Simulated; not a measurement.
# PbOYb3, r2SCAN: a self-consistent calculation at fixed positions

Program: an electronic-structure code (development build), plane waves with its own PAW datasets. The cell is strained, with displaced atoms. It was generated, and needn't be a real material.

## Input

Lengths are in Å, energies in eV and positions fractional. Keys for the starting density, mixing and convergence are left out.

```yaml
crystal:
  lattice:
    - [4.976463, 0.015712, 0.189604]
    - [0.015712, 5.037505, -0.105076]
    - [0.189604, -0.105076, 4.779345]
  atoms:
    - { symbol: Pb, position: [0.039669, 0.994516, 0.927939] }
    - { symbol: O, position: [0.475599, 0.46022, 0.441092] }
    - { symbol: Yb, position: [0.011516, 0.481878, 0.4597] }
    - { symbol: Yb, position: [0.47375, 0.086201, 0.497147] }
    - { symbol: Yb, position: [0.568078, 0.500916, 0.041559] }
kpoints:
  mp_grid: { grid: [4, 4, 4], shift: [0.0, 0.0, 0.0] }
magnetization:
  spin_polarized: false
scf:
  occupations: { method: tetrahedron }
  lower_state_search: standard
hamiltonian:
  pseudopotentials: { kind: paw }
  xc: r2scan
basis:
  ecutwfc: 500
```

## Result

- Free energy: -53910.5222 eV per cell, -10782.1044 eV per atom (its zero depends on the PAW datasets)
- Valence electrons: 92
- k-points at the start of the run: 36
- Spin: not polarised

Electrons near each atom are the smooth valence density's integral over a sphere (radii in Å: Pb 1.40, O 0.95, Yb 1.40). The spheres may overlap, only waves up to 11 Å⁻¹ are summed, and the values aren't ionic charges.

| Atom | Electrons |
|---|---|
| Pb 1 | 12.19 |
| O 2 | 5.89 |
| Yb 3 | 22.14 |
| Yb 4 | 22.50 |
| Yb 5 | 22.41 |

Long-wave Fourier components of the smooth valence density, as its integral over the cell times exp(-iG·r), in electrons:

| h k l | d, Å | Re | Im |
|---|---|---|---|
| 0 1 0 | 5.034 | -17.4 | -13.8 |
| 1 0 0 | 4.965 | -13.0 | 0.08 |
| 0 0 1 | 4.765 | -15.5 | -7.87 |
| 1 0 1 | 3.580 | -0.87 | 15.9 |
| 1 1 0 | 3.550 | -5.20 | -1.58 |
| 0 1 -1 | 3.538 | -1.86 | -1.67 |
| 1 -1 0 | 3.519 | -1.58 | -18.6 |
| 0 1 1 | 3.388 | -4.42 | 26.6 |
| 1 0 -1 | 3.312 | -5.49 | 4.62 |
| 1 -1 1 | 2.954 | 44.1 | 1.61 |
| 1 1 1 | 2.882 | 46.7 | -12.7 |
| 1 1 -1 | 2.813 | 46.8 | -16.6 |
| 1 -1 -1 | 2.722 | 42.4 | -1.76 |
| 0 2 0 | 2.517 | 45.4 | -7.46 |

This state isn't known to be the ground state.
